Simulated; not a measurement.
# Cl9Au9Sb6, a composed functional: a self-consistent calculation at fixed positions

Program: an electronic-structure code (development build), plane waves with its own PAW datasets. The cell is a slab in vacuum. It was generated, and needn't be a real material.

## Input

Lengths are in Å, energies in eV and positions fractional. Keys for the starting density, mixing and convergence are left out.

```yaml
crystal:
  lattice:
    - [7.446695, 0.0, 0.0]
    - [-0.068463, 5.921688, 0.0]
    - [0.0, 0.0, 29.16245088]
  atoms:
    - { symbol: Cl, position: [0.413347, 0.330065, 0.31640426] }
    - { symbol: Cl, position: [0.077894, 0.841133, 0.4799901] }
    - { symbol: Cl, position: [0.736698, 0.298102, 0.6288769] }
    - { symbol: Cl, position: [0.081673, 0.877019, 0.33983953] }
    - { symbol: Cl, position: [0.789194, 0.350199, 0.50402873] }
    - { symbol: Cl, position: [0.443152, 0.781944, 0.65398306] }
    - { symbol: Cl, position: [0.689647, 0.846237, 0.2914707] }
    - { symbol: Cl, position: [0.396806, 0.346454, 0.44983393] }
    - { symbol: Cl, position: [0.045856, 0.825947, 0.59912659] }
    - { symbol: Au, position: [0.718247, 0.072023, 0.39812409] }
    - { symbol: Au, position: [0.408258, 0.540941, 0.54519538] }
    - { symbol: Au, position: [0.11894, 0.063359, 0.7075815] }
    - { symbol: Au, position: [0.898807, 0.315605, 0.3160536] }
    - { symbol: Au, position: [0.582095, 0.811808, 0.47193264] }
    - { symbol: Au, position: [0.252308, 0.28931, 0.63083159] }
    - { symbol: Au, position: [0.719442, 0.555181, 0.39753784] }
    - { symbol: Au, position: [0.423972, 0.060244, 0.55039388] }
    - { symbol: Au, position: [0.076594, 0.559247, 0.7085293] }
    - { symbol: Sb, position: [0.468516, 0.799582, 0.39637156] }
    - { symbol: Sb, position: [0.151744, 0.322738, 0.54249893] }
    - { symbol: Sb, position: [0.844912, 0.796781, 0.7000582] }
    - { symbol: Sb, position: [0.982705, 0.327373, 0.40072335] }
    - { symbol: Sb, position: [0.679999, 0.831647, 0.55282286] }
    - { symbol: Sb, position: [0.351021, 0.30675, 0.70490916] }
kpoints:
  mp_grid: { grid: [3, 3, 1], shift: [0.5, 0.5, 0.0] }
magnetization:
  spin_polarized: false
scf:
  occupations: { method: gaussian, width: 0.1856 }
  lower_state_search: "off"
hamiltonian:
  pseudopotentials: { kind: paw }
  xc:
    exchange: { pbe: { weight: 1.0, kappa: 1.152, mu: 0.1173 } }
    correlation: { pbe: { weight: 1.0, beta: 0.0581 } }
efield:
  axis: 3
  dipole_correction: true
  amplitude: -0.212
basis:
  ecutwfc: 420
```

## Result

- Free energy: -164803.5014 eV per cell, -6866.8126 eV per atom (its zero depends on the PAW datasets)
- Energy extrapolated to zero smearing: -164803.3634 eV per cell
- Valence electrons: 324
- k-points at the start of the run: 5
- Spin: not polarised

Electrons near each atom are the smooth valence density's integral over a sphere (radii in Å: Cl 1.28, Au 1.40, Sb 1.40). The spheres may overlap, only waves up to 11 Å⁻¹ are summed, and the values aren't ionic charges.

| Atom | Electrons |
|---|---|
| Cl 1 | 5.96 |
| Cl 2 | 6.03 |
| Cl 3 | 6.03 |
| Cl 4 | 5.98 |
| Cl 5 | 6.06 |
| Cl 6 | 6.04 |
| Cl 7 | 5.96 |
| Cl 8 | 6.06 |
| Cl 9 | 6.03 |
| Au 10 | 17.97 |
| Au 11 | 18.00 |
| Au 12 | 18.12 |
| Au 13 | 17.57 |
| Au 14 | 18.06 |
| Au 15 | 18.02 |
| Au 16 | 18.07 |
| Au 17 | 17.98 |
| Au 18 | 18.09 |
| Sb 19 | 13.33 |
| Sb 20 | 13.18 |
| Sb 21 | 13.22 |
| Sb 22 | 13.20 |
| Sb 23 | 13.20 |
| Sb 24 | 13.65 |

Long-wave Fourier components of the smooth valence density, as its integral over the cell times exp(-iG·r), in electrons:

| h k l | d, Å | Re | Im |
|---|---|---|---|
| 0 0 1 | 29.163 | -219 | 30.9 |
| 0 0 2 | 14.581 | 25.8 | -7.18 |
| 0 0 3 | 9.721 | 59.6 | -34.2 |
| 1 0 0 | 7.446 | -8.80 | -0.45 |
| 0 0 4 | 7.291 | -11.4 | 21.2 |
| 1 0 1 | 7.215 | 92.6 | 7.48 |
| 1 0 -1 | 7.215 | -32.9 | -20.1 |
| 1 0 2 | 6.631 | -127 | 12.8 |
| 1 0 -2 | 6.631 | 7.59 | 13.6 |
| 0 1 0 | 5.922 | -4.76 | -14.5 |
| 1 0 3 | 5.911 | 75.8 | -23.4 |
| 1 0 -3 | 5.911 | 19.1 | 19.0 |
| 0 0 5 | 5.832 | -33.2 | 40.7 |
| 0 1 1 | 5.803 | 1.57 | 5.20 |

This state isn't known to be the ground state.
